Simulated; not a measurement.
# O8Cr2Cu2, PBE +U: a self-consistent calculation at fixed positions

Program: an electronic-structure code (development build), plane waves with its own PAW datasets. The cell is a known structure type with other elements put in, then strained and with its atoms displaced. It was generated, and needn't be a real material.

## Input

Lengths are in Å, energies in eV and positions fractional. Keys for the starting density, mixing and convergence are left out.

```yaml
crystal:
  lattice:
    - [4.69751, 0.013908, -0.007406]
    - [-0.200937, 4.742776, -0.015199]
    - [-0.92018, 0.042015, 5.800295]
  atoms:
    - { symbol: O, position: [0.789023, 0.564461, 0.351454] }
    - { symbol: O, position: [0.176766, 0.433153, 0.623513] }
    - { symbol: Cr, position: [0.041723, 0.24143, 0.343692], spin: 3.0 }
    - { symbol: Cr, position: [0.963045, 0.749408, 0.660899], spin: 3.0 }
    - { symbol: O, position: [0.232293, 0.948921, 0.424807] }
    - { symbol: O, position: [0.77387, 0.047047, 0.608245] }
    - { symbol: Cu, position: [0.471854, 0.230685, 0.844753], spin: -1.0 }
    - { symbol: Cu, position: [0.530005, 0.768852, 0.15575], spin: -1.0 }
    - { symbol: O, position: [0.267271, 0.448203, 0.152338] }
    - { symbol: O, position: [0.746206, 0.552166, 0.847379] }
    - { symbol: O, position: [0.733771, 0.131098, 0.148525] }
    - { symbol: O, position: [0.268506, 0.895262, 0.867216] }
kpoints:
  mp_grid: { grid: [4, 4, 3], shift: [0.5, 0.5, 0.5] }
magnetization:
  spin_polarized: true
scf:
  occupations: { method: cold, width: 0.1272 }
hamiltonian:
  pseudopotentials: { kind: paw }
  xc: pbe
  hubbard:
    projectors: all-electron-ortho-atomic
    sites: [{ species: Cu, l: d, u_eff: 1.76 }]
basis:
  ecutwfc: 420
```

## Result

- Free energy: -24537.2284 eV per cell, -2044.7690 eV per atom (its zero depends on the PAW datasets)
- Energy extrapolated to zero smearing: -24537.2284 eV per cell
- Valence electrons: 114
- k-points at the start of the run: 24
- Spin: collinear
- Total spin moment of the cell: about 0.0 μB

Electrons near each atom are the smooth valence density's integral over a sphere (radii in Å: O 0.95, Cr 1.40, Cu 1.40). The spheres may overlap, only waves up to 11 Å⁻¹ are summed, and the values aren't ionic charges. The spin moments are the program's own, from other spheres that don't overlap.

| Atom | Electrons | Spin moment, μB |
|---|---|---|
| O 1 | 5.62 | 0.04 |
| O 2 | 5.67 | -0.04 |
| Cr 3 | 15.06 | 0.08 |
| Cr 4 | 15.01 | 0.01 |
| O 5 | 5.60 | 0.02 |
| O 6 | 5.59 | -0.03 |
| Cu 7 | 18.94 | -0.45 |
| Cu 8 | 19.10 | 0.40 |
| O 9 | 5.51 | 0.01 |
| O 10 | 5.53 | -0.03 |
| O 11 | 5.66 | 0.01 |
| O 12 | 5.65 | -0.05 |

Long-wave Fourier components of the smooth valence density, as its integral over the cell times exp(-iG·r), in electrons:

| h k l | d, Å | Re | Im |
|---|---|---|---|
| 0 0 1 | 5.799 | 3.15 | 0.20 |
| 0 1 0 | 4.743 | 2.61 | -0.55 |
| 1 0 0 | 4.635 | -7.51 | 0.27 |
| 1 0 -1 | 3.937 | -34.7 | -0.51 |
| 0 1 1 | 3.680 | 4.43 | 1.17 |
| 0 1 -1 | 3.663 | -6.07 | -0.99 |
| 1 -1 0 | 3.380 | 2.66 | -0.83 |
| 1 0 1 | 3.370 | -29.3 | 2.03 |
| 1 1 0 | 3.254 | -12.5 | -1.17 |
| 1 -1 -1 | 3.083 | -41.8 | 0.33 |
| 1 1 -1 | 2.978 | 34.5 | 1.33 |
| 0 0 2 | 2.900 | -20.3 | -0.46 |
| 1 -1 1 | 2.781 | 34.0 | -1.94 |
| 1 1 1 | 2.715 | -32.5 | -0.59 |

This state isn't known to be the ground state.
